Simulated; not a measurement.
# La4Ni4O12, PBE +U: a self-consistent calculation at fixed positions

Program: an electronic-structure code (development build), plane waves with its own PAW datasets. The cell matches entry 2104129 of the Crystallography Open Database, at 0.984 times its volume per atom.

## Input

Lengths are in Å, energies in eV and positions fractional. Keys for the starting density, mixing and convergence are left out.

```yaml
crystal:
  lattice:
    - [2.71294697, 1.56632027, 4.35681553]
    - [-5.42589395, 3.13264053, 8.71363105]
    - [0.0, -3.13264053, 4.35681553]
  atoms:
    - { symbol: La, position: [0.25, 0.125, 0.25] }
    - { symbol: La, position: [0.25, 0.625, 0.25] }
    - { symbol: La, position: [0.75, 0.375, 0.75] }
    - { symbol: La, position: [0.75, 0.875, 0.75] }
    - { symbol: Ni, position: [0.0, 0.0, 0.0] }
    - { symbol: Ni, position: [0.0, 0.5, 0.0] }
    - { symbol: Ni, position: [0.5, 0.25, 0.5] }
    - { symbol: Ni, position: [0.5, 0.75, 0.5] }
    - { symbol: O, position: [0.8001, 0.34995, 0.25] }
    - { symbol: O, position: [0.8001, 0.84995, 0.25] }
    - { symbol: O, position: [0.25, 0.40005, 0.6999] }
    - { symbol: O, position: [0.25, 0.90005, 0.6999] }
    - { symbol: O, position: [0.6999, 0.125, 0.8001] }
    - { symbol: O, position: [0.6999, 0.625, 0.8001] }
    - { symbol: O, position: [0.1999, 0.15005, 0.75] }
    - { symbol: O, position: [0.1999, 0.65005, 0.75] }
    - { symbol: O, position: [0.75, 0.09995, 0.3001] }
    - { symbol: O, position: [0.75, 0.59995, 0.3001] }
    - { symbol: O, position: [0.3001, 0.375, 0.1999] }
    - { symbol: O, position: [0.3001, 0.875, 0.1999] }
kpoints:
  mp_grid: { grid: [4, 2, 4], shift: [0.0, 0.5, 0.0] }
magnetization:
  spin_polarized: true
scf:
  occupations: { method: gaussian, width: 0.2402 }
hamiltonian:
  pseudopotentials: { kind: paw }
  xc: pbe
  hubbard:
    projectors: all-electron-ortho-atomic
    sites:
      - { species: Ni, l: d, u_eff: 2.66 }
      - { species: O, l: p, u_eff: 3.78 }
basis:
  ecutwfc: 420
```

## Result

- Free energy: -55158.0552 eV per cell, -2757.9028 eV per atom (its zero depends on the PAW datasets)
- Energy extrapolated to zero smearing: -55158.0157 eV per cell
- Valence electrons: 188
- k-points at the start of the run: 10
- Spin: collinear
- Total spin moment of the cell: about 4.0 μB

Electrons near each atom are the smooth valence density's integral over a sphere (radii in Å: La 1.40, Ni 1.38, O 0.95). The spheres may overlap, only waves up to 11 Å⁻¹ are summed, and the values aren't ionic charges. The spin moments are the program's own, from other spheres that don't overlap.

| Atom | Electrons | Spin moment, μB |
|---|---|---|
| La 1 | 8.13 | 0.00 |
| La 2 | 8.13 | 0.00 |
| La 3 | 8.13 | 0.00 |
| La 4 | 8.13 | 0.00 |
| Ni 5 | 18.61 | 1.05 |
| Ni 6 | 18.61 | 1.05 |
| Ni 7 | 18.61 | 1.05 |
| Ni 8 | 18.61 | 1.05 |
| O 9 | 5.75 | -0.03 |
| O 10 | 5.75 | -0.03 |
| O 11 | 5.75 | -0.03 |
| O 12 | 5.75 | -0.03 |
| O 13 | 5.75 | -0.03 |
| O 14 | 5.75 | -0.03 |
| O 15 | 5.75 | -0.03 |
| O 16 | 5.75 | -0.03 |
| O 17 | 5.75 | -0.03 |
| O 18 | 5.75 | -0.03 |
| O 19 | 5.75 | -0.03 |
| O 20 | 5.75 | -0.03 |

Long-wave Fourier components of the smooth valence density, as its integral over the cell times exp(-iG·r), in electrons:

| h k l | d, Å | Re | Im |
|---|---|---|---|
| 1 0 1 | 3.815 | 54.8 | 0.00 |
| 1 2 0 | 3.815 | 54.8 | 0.00 |
| 0 2 1 | 3.815 | 54.8 | 0.00 |
| 0 2 -1 | 2.713 | 45.7 | 0.00 |
| 1 -2 0 | 2.713 | 45.7 | 0.00 |
| 1 0 -1 | 2.713 | 45.7 | 0.00 |
| 1 4 1 | 2.683 | 48.5 | 0.00 |
| 2 2 1 | 2.683 | 48.5 | 0.00 |
| 1 2 2 | 2.683 | 48.5 | 0.00 |
| 2 0 1 | 2.303 | 17.7 | 0.00 |
| 1 0 2 | 2.303 | -17.7 | 0.00 |
| 1 4 0 | 2.303 | 17.7 | 0.00 |
| 0 4 1 | 2.303 | -17.7 | 0.00 |
| 2 2 0 | 2.303 | -17.7 | 0.00 |

This state isn't known to be the ground state.
